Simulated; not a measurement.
# U2Ru6B4, PBE: a self-consistent calculation at fixed positions

Program: an electronic-structure code (development build), plane waves with its own PAW datasets. The cell matches entry 1510825 of the Crystallography Open Database, at 1.021 times its volume per atom.

## Input

Lengths are in Å, energies in eV and positions fractional. Keys for the starting density, mixing and convergence are left out.

```yaml
crystal:
  lattice:
    - [2.75718573, 4.77559069, 0.0]
    - [8.27155719, -4.77559069, 0.0]
    - [0.0, 0.0, 2.98074133]
  atoms:
    - { symbol: U, position: [0.0, 0.0, 0.0] }
    - { symbol: U, position: [0.5, 0.5, 0.0] }
    - { symbol: Ru, position: [0.25, 0.25, 0.5] }
    - { symbol: Ru, position: [0.75, 0.75, 0.5] }
    - { symbol: Ru, position: [0.0, 0.5, 0.5] }
    - { symbol: Ru, position: [0.5, 0.0, 0.5] }
    - { symbol: Ru, position: [0.25, 0.75, 0.5] }
    - { symbol: Ru, position: [0.75, 0.25, 0.5] }
    - { symbol: B, position: [0.0, 0.3333, 0.0] }
    - { symbol: B, position: [0.5, 0.8333, 0.0] }
    - { symbol: B, position: [0.49995, 0.16665, 0.0] }
    - { symbol: B, position: [0.99995, 0.66665, 0.0] }
kpoints:
  mp_grid: { grid: [3, 2, 6], shift: [0.0, 0.0, 0.5] }
magnetization:
  spin_polarized: true
scf:
  occupations: { method: fermi_dirac }
hamiltonian:
  pseudopotentials: { kind: paw }
  xc: pbe
basis:
  ecutwfc: 420
```

## Result

- Free energy: -64082.4721 eV per cell, -5340.2060 eV per atom (its zero depends on the PAW datasets)
- Energy extrapolated to zero smearing: -64082.3480 eV per cell
- Valence electrons: 136
- k-points at the start of the run: 12
- Spin: collinear
- Total spin moment of the cell: about 2.9 μB

Electrons near each atom are the smooth valence density's integral over a sphere (radii in Å: U 1.40, Ru 1.40, B 1.15). The spheres may overlap, only waves up to 11 Å⁻¹ are summed, and the values aren't ionic charges. The spin moments are the program's own, from other spheres that don't overlap.

| Atom | Electrons | Spin moment, μB |
|---|---|---|
| U 1 | 11.00 | 1.52 |
| U 2 | 11.00 | 1.52 |
| Ru 3 | 15.57 | -0.11 |
| Ru 4 | 15.57 | -0.11 |
| Ru 5 | 15.57 | -0.10 |
| Ru 6 | 15.57 | -0.10 |
| Ru 7 | 15.57 | -0.11 |
| Ru 8 | 15.57 | -0.11 |
| B 9 | 3.21 | 0.00 |
| B 10 | 3.21 | 0.00 |
| B 11 | 3.21 | 0.00 |
| B 12 | 3.21 | 0.00 |

Long-wave Fourier components of the smooth valence density, as the integral over the cell of the density times exp(-iG·r), in electrons:

| h k l | d, Å | Re | Im |
|---|---|---|---|
| 1 -1 0 | 4.776 | -11.5 | 0.00 |
| 0 2 0 | 4.776 | -11.5 | 0.00 |
| 1 1 0 | 4.776 | -11.5 | 0.00 |
| 0 0 1 | 2.981 | -41.4 | 0.00 |
| 1 -3 0 | 2.757 | -3.89 | 0.00 |
| 2 0 0 | 2.757 | -3.89 | 0.00 |
| 1 3 0 | 2.757 | -3.89 | 0.00 |
| 1 -1 1 | 2.529 | 21.7 | 0.00 |
| 1 -1 -1 | 2.529 | 21.7 | 0.00 |
| 0 2 1 | 2.529 | 21.7 | 0.00 |
| 0 2 -1 | 2.529 | 21.7 | 0.00 |
| 1 1 1 | 2.529 | 21.7 | 0.00 |
| 1 1 -1 | 2.529 | 21.7 | 0.00 |
| 2 -2 0 | 2.388 | 49.9 | 0.00 |

This state isn't known to be the ground state. An open f shell has many self-consistent states, and a run often ends in a higher one.
